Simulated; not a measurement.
# TbRhCu4Sb2, r2SCAN: a self-consistent calculation at fixed positions

Program: an electronic-structure code (development build), plane waves with its own PAW datasets. The cell is a known structure type with other elements put in, at an estimated volume. It was generated, and needn't be a real material.

## Input

Lengths are in Å, energies in eV and positions fractional. Keys for the starting density, mixing and convergence are left out.

```yaml
crystal:
  lattice:
    - [4.31483875, 0.0, 0.0]
    - [0.0, 4.31483875, 0.0]
    - [0.0, 0.0, 8.56458374]
  atoms:
    - { symbol: Tb, position: [0.0, 0.0, 0.5] }
    - { symbol: Rh, position: [0.0, 0.0, 0.0] }
    - { symbol: Cu, position: [0.0, 0.5, 0.168] }
    - { symbol: Cu, position: [0.5, 0.0, 0.168] }
    - { symbol: Cu, position: [0.0, 0.5, 0.832] }
    - { symbol: Cu, position: [0.5, 0.0, 0.832] }
    - { symbol: Sb, position: [0.5, 0.5, 0.3574] }
    - { symbol: Sb, position: [0.5, 0.5, 0.6426] }
kpoints:
  mp_grid: { grid: [4, 4, 2], shift: [0.5, 0.5, 0.5] }
magnetization:
  spin_polarized: false
scf:
  occupations: { method: fermi_dirac }
  lower_state_search: standard
hamiltonian:
  pseudopotentials: { kind: paw }
  xc: r2scan
basis:
  ecutwfc: 500
```

## Result

- Free energy: -55888.6669 eV per cell, -6986.0834 eV per atom (its zero depends on the PAW datasets)
- Energy extrapolated to zero smearing: -55888.5252 eV per cell
- Valence electrons: 142
- k-points at the start of the run: 16 (the crystal's symmetry wasn't imposed)
- Spin: not polarised

Electrons near each atom are the smooth valence density's integral over a sphere (radii in Å: Tb 1.40, Rh 1.40, Cu 1.40, Sb 1.40). The spheres may overlap, only waves up to 11 Å⁻¹ are summed, and the values aren't ionic charges.

| Atom | Electrons |
|---|---|
| Tb 1 | 16.81 |
| Rh 2 | 16.25 |
| Cu 3 | 18.42 |
| Cu 4 | 18.42 |
| Cu 5 | 18.42 |
| Cu 6 | 18.42 |
| Sb 7 | 13.41 |
| Sb 8 | 13.41 |

Long-wave Fourier components of the smooth valence density, as its integral over the cell times exp(-iG·r), in electrons:

| h k l | d, Å | Re | Im |
|---|---|---|---|
| 0 0 1 | 8.565 | 17.3 | 0.00 |
| 0 1 0 | 4.315 | 5.30 | 0.00 |
| 1 0 0 | 4.315 | 5.30 | 0.00 |
| 0 0 2 | 4.282 | -11.1 | 0.00 |
| 0 1 1 | 3.853 | 12.4 | 0.00 |
| 0 1 -1 | 3.853 | 12.4 | 0.00 |
| 1 0 1 | 3.853 | 12.4 | 0.00 |
| 1 0 -1 | 3.853 | 12.4 | 0.00 |
| 1 1 0 | 3.051 | -18.1 | 0.00 |
| 1 -1 0 | 3.051 | -18.1 | 0.00 |
| 0 1 2 | 3.039 | 26.4 | 0.00 |
| 0 1 -2 | 3.039 | 26.4 | 0.00 |
| 1 0 2 | 3.039 | 26.4 | 0.00 |
| 1 0 -2 | 3.039 | 26.4 | 0.00 |

This state isn't known to be the ground state.
